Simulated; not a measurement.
# BaSrNi2O5, a composed functional +U: a self-consistent calculation at fixed positions

Program: an electronic-structure code (development build), plane waves with its own PAW datasets. The cell is a known structure type with other elements put in, at an estimated volume. It was generated, and needn't be a real material.

## Input

Lengths are in Å, energies in eV and positions fractional. Keys for the starting density, mixing and convergence are left out.

```yaml
crystal:
  lattice:
    - [3.939317, 0.0, 0.0]
    - [0.0, 3.939317, 0.0]
    - [0.0, 0.0, 7.59313]
  atoms:
    - { symbol: Ba, position: [0.0, 0.0, 0.0] }
    - { symbol: Sr, position: [0.0, 0.0, 0.5] }
    - { symbol: Ni, position: [0.5, 0.5, 0.2593] }
    - { symbol: Ni, position: [0.5, 0.5, 0.7407] }
    - { symbol: O, position: [0.5, 0.5, 0.0] }
    - { symbol: O, position: [0.0, 0.5, 0.3122] }
    - { symbol: O, position: [0.5, 0.0, 0.3122] }
    - { symbol: O, position: [0.0, 0.5, 0.6878] }
    - { symbol: O, position: [0.5, 0.0, 0.6878] }
kpoints:
  mp_grid: { grid: [5, 5, 3], shift: [0.0, 0.0, 0.0] }
magnetization:
  spin_polarized: false
scf:
  occupations: { method: fermi_dirac, width: 0.011 }
  lower_state_search: "off"
hamiltonian:
  pseudopotentials: { kind: paw }
  xc: { exchange: r2scan, correlation: pbe }
  hubbard:
    projectors: all-electron-ortho-atomic
    sites: [{ species: Ni, l: d, u_eff: 5.6 }]
basis:
  ecutwfc: 500
```

## Result

- Free energy: -24048.8404 eV per cell, -2672.0934 eV per atom (its zero depends on the PAW datasets)
- Energy extrapolated to zero smearing: -24048.8404 eV per cell
- Valence electrons: 86
- k-points at the start of the run: 12
- Spin: not polarised

Electrons near each atom are the smooth valence density's integral over a sphere (radii in Å: Ba 1.40, Sr 1.40, Ni 1.38, O 0.95). The spheres may overlap, only waves up to 11 Å⁻¹ are summed, and the values aren't ionic charges.

| Atom | Electrons |
|---|---|
| Ba 1 | 7.35 |
| Sr 2 | 8.29 |
| Ni 3 | 17.80 |
| Ni 4 | 17.80 |
| O 5 | 5.63 |
| O 6 | 5.67 |
| O 7 | 5.67 |
| O 8 | 5.67 |
| O 9 | 5.67 |

Eigenvalues of the Hubbard occupation matrices (for one spin):

- Ni 3 3d: 0.38 0.79 0.99 0.99 1.00
- Ni 4 3d: 0.38 0.79 0.99 0.99 1.00

Long-wave Fourier components of the smooth valence density, as its integral over the cell times exp(-iG·r), in electrons:

| h k l | d, Å | Re | Im |
|---|---|---|---|
| 0 0 1 | 7.593 | -5.50 | 0.00 |
| 0 1 0 | 3.939 | -23.5 | 0.00 |
| 1 0 0 | 3.939 | -23.5 | 0.00 |
| 0 0 2 | 3.797 | -27.8 | 0.00 |
| 0 1 1 | 3.497 | -4.54 | 0.00 |
| 0 1 -1 | 3.497 | -4.54 | 0.00 |
| 1 0 1 | 3.497 | -4.54 | 0.00 |
| 1 0 -1 | 3.497 | -4.54 | 0.00 |
| 1 1 0 | 2.785 | 20.2 | 0.00 |
| 1 -1 0 | 2.785 | 20.2 | 0.00 |
| 0 1 2 | 2.734 | 28.2 | 0.00 |
| 0 1 -2 | 2.734 | 28.2 | 0.00 |
| 1 0 2 | 2.734 | 28.2 | 0.00 |
| 1 0 -2 | 2.734 | 28.2 | 0.00 |

This state isn't known to be the ground state.
